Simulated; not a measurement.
# Ag3Sr3As3, ωPBEh: a self-consistent calculation at fixed positions

Program: an electronic-structure code (development build), plane waves with its own PAW datasets. The cell is a known structure type with other elements put in, at an estimated volume. It was generated, and needn't be a real material.

## Input

Lengths are in Å, energies in eV and positions fractional. Keys for the starting density, mixing and convergence are left out.

```yaml
crystal:
  lattice:
    - [7.379022, 0.0, 0.0]
    - [-3.689511, 6.390424, 0.0]
    - [0.0, 0.0, 4.37374]
  atoms:
    - { symbol: Ag, position: [0.2492, 0.0, 0.0] }
    - { symbol: Ag, position: [0.7508, 0.7508, 0.0] }
    - { symbol: Ag, position: [0.0, 0.2492, 0.0] }
    - { symbol: Sr, position: [0.5854, 0.0, 0.5] }
    - { symbol: Sr, position: [0.4146, 0.4146, 0.5] }
    - { symbol: Sr, position: [0.0, 0.5854, 0.5] }
    - { symbol: As, position: [0.3333, 0.6667, 0.0] }
    - { symbol: As, position: [0.6667, 0.3333, 0.0] }
    - { symbol: As, position: [0.0, 0.0, 0.5] }
kpoints:
  mp_grid: { grid: [2, 2, 3], shift: [0, 0, 0] }
magnetization:
  spin_polarized: false
scf:
  occupations: { method: fermi_dirac }
hamiltonian:
  pseudopotentials: { kind: paw }
  xc: wpbeh
basis:
  ecutwfc: 420
```

## Result

The hybrid ran on the mesh above. Its free energy and density were then corrected to a 3×3×4 mesh, by adding the change that a PBE run showed between the two meshes.

- Free energy: -47989.9407 eV per cell, -5332.2156 eV per atom (its zero depends on the PAW datasets)
- Valence electrons: 132
- k-points at the start of the run: 6
- Spin: not polarised

Electrons near each atom are the smooth valence density's integral over a sphere (radii in Å: Ag 1.40, Sr 1.40, As 1.40). The spheres may overlap, only waves up to 11 Å⁻¹ are summed, and the values aren't ionic charges.

| Atom | Electrons |
|---|---|
| Ag 1 | 18.05 |
| Ag 2 | 18.05 |
| Ag 3 | 18.05 |
| Sr 4 | 8.10 |
| Sr 5 | 8.10 |
| Sr 6 | 8.10 |
| As 7 | 14.15 |
| As 8 | 14.15 |
| As 9 | 14.07 |

Long-wave Fourier components of the smooth valence density, as the integral over the cell of the density times exp(-iG·r), in electrons:

| h k l | d, Å | Re | Im |
|---|---|---|---|
| 1 0 0 | 6.390 | 11.5 | 0.00 |
| 0 1 0 | 6.390 | 11.5 | 0.00 |
| 1 -1 0 | 6.390 | 11.5 | 0.00 |
| 0 0 1 | 4.374 | 39.2 | 0.00 |
| 1 1 0 | 3.689 | 13.0 | -17.7 |
| 1 -2 0 | 3.689 | 13.0 | -17.7 |
| 2 -1 0 | 3.689 | 13.0 | 17.7 |
| 0 1 1 | 3.609 | -4.21 | 0.00 |
| 0 1 -1 | 3.609 | -4.21 | 0.00 |
| 1 0 1 | 3.609 | -4.21 | 0.00 |
| 1 0 -1 | 3.609 | -4.21 | 0.00 |
| 1 -1 1 | 3.609 | -4.22 | 0.00 |
| 1 -1 -1 | 3.609 | -4.22 | 0.00 |
| 2 0 0 | 3.195 | -3.65 | 0.00 |

This state isn't known to be the ground state.
